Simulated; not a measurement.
# GdMg, PBE: a self-consistent calculation at fixed positions

Program: an electronic-structure code (development build), plane waves with its own PAW datasets. The system is an isolated atom, molecule or cluster in a periodic box.

## Input

Lengths are in Å, energies in eV and positions fractional. Keys for the starting density, mixing and convergence are left out.

```yaml
crystal:
  lattice:
    - [9.688736, 0.0, 0.0]
    - [0.0, 8.598715, 0.0]
    - [0.0, 0.0, 12.018902]
  atoms:
    - { symbol: Gd, position: [0.249936, 0.810729, 0.324366] }
    - { symbol: Mg, position: [0.142547, 0.646487, 0.113] }
kpoints:
  mp_grid: { grid: [1, 1, 1], shift: [0.0, 0.0, 0.0] }
magnetization:
  spin_polarized: false
scf:
  occupations: { method: fermi_dirac }
  lower_state_search: "off"
hamiltonian:
  pseudopotentials: { kind: paw }
  xc: pbe
basis:
  ecutwfc: 420
```

## Result

- Free energy: -11245.0115 eV per cell, -5622.5058 eV per atom (its zero depends on the PAW datasets)
- Energy extrapolated to zero smearing: -11244.5187 eV per cell
- Valence electrons: 28
- k-points at the start of the run: 1
- Spin: not polarised

Electrons near each atom are the smooth valence density's integral over a sphere (radii in Å: Gd 1.40, Mg 1.40). The spheres may overlap, only waves up to 11 Å⁻¹ are summed, and the values aren't ionic charges.

| Atom | Electrons |
|---|---|
| Gd 1 | 15.77 |
| Mg 2 | 8.78 |

Long-wave Fourier components of the smooth valence density, as its integral over the cell times exp(-iG·r), in electrons:

| h k l | d, Å | Re | Im |
|---|---|---|---|
| 0 0 1 | 12.019 | -0.44 | -21.6 |
| 1 0 0 | 9.689 | 5.94 | -24.1 |
| 0 1 0 | 8.599 | 0.42 | 22.7 |
| 1 0 1 | 7.543 | -14.6 | -1.96 |
| 1 0 -1 | 7.543 | 23.4 | 5.51 |
| 0 1 1 | 6.993 | 10.9 | -2.73 |
| 0 1 -1 | 6.993 | -24.6 | 0.58 |
| 1 1 0 | 6.431 | 16.5 | 3.01 |
| 1 -1 0 | 6.431 | -23.3 | -5.97 |
| 0 0 2 | 6.010 | -7.65 | 3.48 |
| 1 1 1 | 5.670 | -3.98 | -4.80 |
| 1 1 -1 | 5.670 | -5.21 | 22.7 |
| 1 -1 1 | 5.670 | -5.56 | 20.4 |
| 1 -1 -1 | 5.670 | 4.63 | -15.7 |

This state isn't known to be the ground state.
